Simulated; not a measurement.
# Y2Tl4Si4, r2SCAN: a self-consistent calculation at fixed positions

Program: an electronic-structure code (development build), plane waves with its own PAW datasets. The cell is disordered. It was generated, and needn't be a real material.

## Input

Lengths are in Å, energies in eV and positions fractional. Keys for the starting density, mixing and convergence are left out.

```yaml
crystal:
  lattice:
    - [6.352362, -0.224973, 0.547946]
    - [-1.890397, 6.514262, 0.56905]
    - [-0.339687, -0.217642, 5.395606]
  atoms:
    - { symbol: "Y", position: [0.544766, 0.092133, 0.178382] }
    - { symbol: "Y", position: [0.069087, 0.825659, 0.92374] }
    - { symbol: Tl, position: [0.798252, 0.096258, 0.6725] }
    - { symbol: Tl, position: [0.241465, 0.508199, 0.326516] }
    - { symbol: Tl, position: [0.377925, 0.244193, 0.67742] }
    - { symbol: Tl, position: [0.576511, 0.586868, 0.954094] }
    - { symbol: Si, position: [0.876138, 0.520038, 0.552593] }
    - { symbol: Si, position: [0.009071, 0.134144, 0.238853] }
    - { symbol: Si, position: [0.073094, 0.399934, 0.89264] }
    - { symbol: Si, position: [0.43224, 0.798862, 0.612804] }
kpoints:
  mp_grid: { grid: [3, 3, 4], shift: [0.0, 0.0, 0.5] }
magnetization:
  spin_polarized: false
scf:
  occupations: { method: fermi_dirac }
  lower_state_search: "off"
hamiltonian:
  pseudopotentials: { kind: paw }
  xc: r2scan
basis:
  ecutwfc: 500
```

## Result

- Free energy: -56105.5155 eV per cell, -5610.5516 eV per atom (its zero depends on the PAW datasets)
- Energy extrapolated to zero smearing: -56105.4236 eV per cell
- Valence electrons: 90
- k-points at the start of the run: 18
- Spin: not polarised

Electrons near each atom are the smooth valence density's integral over a sphere (radii in Å: Y 1.40, Tl 1.40, Si 1.40). The spheres may overlap, only waves up to 11 Å⁻¹ are summed, and the values aren't ionic charges.

| Atom | Electrons |
|---|---|
| Y 1 | 8.85 |
| Y 2 | 8.92 |
| Tl 3 | 11.60 |
| Tl 4 | 11.63 |
| Tl 5 | 11.51 |
| Tl 6 | 11.49 |
| Si 7 | 3.17 |
| Si 8 | 3.37 |
| Si 9 | 3.46 |
| Si 10 | 3.34 |

Long-wave Fourier components of the smooth valence density, as its integral over the cell times exp(-iG·r), in electrons:

| h k l | d, Å | Re | Im |
|---|---|---|---|
| 0 1 0 | 6.469 | -1.87 | -8.73 |
| 1 0 0 | 6.074 | -9.10 | -4.89 |
| 0 0 1 | 5.394 | 4.36 | 10.3 |
| 1 -1 0 | 5.310 | 2.78 | 6.67 |
| 0 1 1 | 4.301 | 1.97 | 18.3 |
| 1 0 1 | 4.128 | -9.36 | 4.85 |
| 0 1 -1 | 4.002 | -4.50 | 5.38 |
| 1 0 -1 | 3.945 | 5.42 | 2.53 |
| 1 1 0 | 3.877 | 4.05 | 17.0 |
| 1 -1 -1 | 3.823 | -0.85 | -18.3 |
| 1 -1 1 | 3.747 | 13.3 | -0.65 |
| 1 -2 0 | 3.304 | -12.8 | -7.17 |
| 1 1 1 | 3.263 | 7.84 | -2.71 |
| 0 2 0 | 3.235 | 5.61 | -15.3 |

This state isn't known to be the ground state.
